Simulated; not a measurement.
# Ti4O6, HSE06: a self-consistent calculation at fixed positions

Program: an electronic-structure code (development build), plane waves with its own PAW datasets. The cell matches entry 1010582 of the Crystallography Open Database, at 1.000 times its volume per atom.

## Input

Lengths are in Å, energies in eV and positions fractional. Keys for the starting density, mixing and convergence are left out.

```yaml
crystal:
  lattice:
    - [5.42, 0.0, 0.0]
    - [2.96542, 4.53682, 0.0]
    - [2.96542, 1.6044, 4.24365]
  atoms:
    - { symbol: Ti, position: [0.1, 0.1, 0.1] }
    - { symbol: Ti, position: [0.4, 0.4, 0.4] }
    - { symbol: Ti, position: [0.9, 0.9, 0.9] }
    - { symbol: Ti, position: [0.6, 0.6, 0.6] }
    - { symbol: O, position: [0.7, 0.8, 0.25] }
    - { symbol: O, position: [0.25, 0.7, 0.8] }
    - { symbol: O, position: [0.8, 0.25, 0.7] }
    - { symbol: O, position: [0.3, 0.2, 0.75] }
    - { symbol: O, position: [0.75, 0.3, 0.2] }
    - { symbol: O, position: [0.2, 0.75, 0.3] }
kpoints:
  mp_grid: { grid: [3, 3, 3], shift: [0, 0, 0] }
magnetization:
  spin_polarized: false
scf:
  occupations: { method: fermi_dirac }
hamiltonian:
  pseudopotentials: { kind: paw }
  xc: hse06
basis:
  ecutwfc: 420
```

## Result

The hybrid ran on the mesh above. Its free energy and density were then corrected to a 4×4×4 mesh, by adding the change that a PBE run showed between the two meshes.

- Free energy: -13384.4193 eV per cell, -1338.4419 eV per atom (its zero depends on the PAW datasets)
- Valence electrons: 84
- k-points at the start of the run: 6
- Spin: not polarised

Electrons near each atom are the smooth valence density's integral over a sphere (radii in Å: Ti 1.40, O 0.95). The spheres may overlap, only waves up to 11 Å⁻¹ are summed, and the values aren't ionic charges.

| Atom | Electrons |
|---|---|
| Ti 1 | 15.61 |
| Ti 2 | 15.61 |
| Ti 3 | 15.61 |
| Ti 4 | 15.61 |
| O 5 | 6.42 |
| O 6 | 6.42 |
| O 7 | 6.42 |
| O 8 | 6.42 |
| O 9 | 6.42 |
| O 10 | 6.42 |

Long-wave Fourier components of the smooth valence density, as its integral over the cell times exp(-iG·r), in electrons:

| h k l | d, Å | Re | Im |
|---|---|---|---|
| 0 1 1 | 3.732 | 19.7 | 0.00 |
| 1 0 1 | 3.732 | 19.7 | 0.00 |
| 1 1 0 | 3.732 | 19.7 | 0.00 |
| 1 1 2 | 2.704 | -29.2 | 0.00 |
| 1 2 1 | 2.704 | -29.2 | 0.00 |
| 2 1 1 | 2.704 | -29.2 | 0.00 |
| 0 1 -1 | 2.579 | 17.2 | 0.00 |
| 1 0 -1 | 2.579 | 17.2 | 0.00 |
| 1 -1 0 | 2.579 | 17.2 | 0.00 |
| 2 2 2 | 2.264 | -40.3 | 0.00 |
| 0 2 1 | 2.241 | 8.70 | 0.00 |
| 1 0 2 | 2.241 | 8.70 | 0.00 |
| 0 1 2 | 2.241 | -8.70 | 0.00 |
| 1 2 0 | 2.241 | -8.70 | 0.00 |

This state isn't known to be the ground state.
